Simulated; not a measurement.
# IrCe2In8, a composed functional +U: a self-consistent calculation at fixed positions

Program: an electronic-structure code (development build), plane waves with its own PAW datasets. The cell is disordered. It was generated, and needn't be a real material.

## Input

Lengths are in Å, energies in eV and positions fractional. Keys for the starting density, mixing and convergence are left out.

```yaml
crystal:
  lattice:
    - [6.434526, 0.623646, 1.075746]
    - [-0.403125, 7.654619, -0.12236]
    - [0.995528, 1.442585, 6.004474]
  atoms:
    - { symbol: Ir, position: [0.260462, 0.402554, 0.300798] }
    - { symbol: Ce, position: [0.230871, 0.032363, 0.659298] }
    - { symbol: Ce, position: [0.441499, 0.426082, 0.753862] }
    - { symbol: In, position: [0.971055, 0.491448, 0.710775] }
    - { symbol: In, position: [0.296733, 0.766467, 0.310095] }
    - { symbol: In, position: [0.075593, 0.666162, 0.033125] }
    - { symbol: In, position: [0.120458, 0.100183, 0.174556] }
    - { symbol: In, position: [0.679949, 0.952412, 0.268119] }
    - { symbol: In, position: [0.779298, 0.138951, 0.575727] }
    - { symbol: In, position: [0.685943, 0.776588, 0.752746] }
    - { symbol: In, position: [0.723429, 0.416067, 0.22279] }
kpoints:
  mp_grid: { grid: [3, 3, 3], shift: [0.0, 0.0, 0.5] }
magnetization:
  spin_polarized: false
scf:
  occupations: { method: fermi_dirac }
hamiltonian:
  pseudopotentials: { kind: paw }
  xc: { exchange: slater, correlation: pbe }
  hubbard:
    projectors: all-electron-ortho-atomic
    sites: [{ species: Ce, l: f, u: 6.19, j: 0.7 }]
basis:
  ecutwfc: 420
```

## Result

- Free energy: -67444.3388 eV per cell, -6131.3035 eV per atom (its zero depends on the PAW datasets)
- Energy extrapolated to zero smearing: -67444.1395 eV per cell
- Valence electrons: 145
- k-points at the start of the run: 14
- Spin: not polarised

Electrons near each atom are the smooth valence density's integral over a sphere (radii in Å: Ir 1.40, Ce 1.40, In 1.40). The spheres may overlap, only waves up to 11 Å⁻¹ are summed, and the values aren't ionic charges.

| Atom | Electrons |
|---|---|
| Ir 1 | 15.74 |
| Ce 2 | 9.22 |
| Ce 3 | 9.22 |
| In 4 | 11.52 |
| In 5 | 11.52 |
| In 6 | 11.54 |
| In 7 | 11.56 |
| In 8 | 11.43 |
| In 9 | 11.62 |
| In 10 | 11.46 |
| In 11 | 11.45 |

Eigenvalues of the Hubbard occupation matrices (for one spin):

- Ce 2 4f: 0.00 0.01 0.01 0.01 0.01 0.01 0.35
- Ce 3 4f: 0.01 0.01 0.01 0.01 0.01 0.02 0.34

Long-wave Fourier components of the smooth valence density, as its integral over the cell times exp(-iG·r), in electrons:

| h k l | d, Å | Re | Im |
|---|---|---|---|
| 0 1 0 | 7.497 | -8.24 | -1.12 |
| 1 0 0 | 6.170 | 8.38 | -6.48 |
| 0 0 1 | 5.767 | -9.10 | -14.8 |
| 1 0 1 | 5.163 | -7.63 | -3.28 |
| 0 1 1 | 5.104 | -13.4 | 8.30 |
| 1 -1 0 | 4.838 | -2.60 | 10.2 |
| 1 1 0 | 4.693 | -3.04 | 5.82 |
| 1 1 1 | 4.604 | -0.67 | -12.3 |
| 0 1 -1 | 4.176 | -2.91 | 13.7 |
| 1 -1 1 | 3.970 | 11.7 | -10.8 |
| 0 2 0 | 3.749 | 13.7 | 7.16 |
| 1 0 -1 | 3.648 | 23.0 | -5.87 |
| 1 -1 -1 | 3.490 | -3.40 | -15.8 |
| 0 2 1 | 3.486 | 7.95 | -7.08 |

This state isn't known to be the ground state.
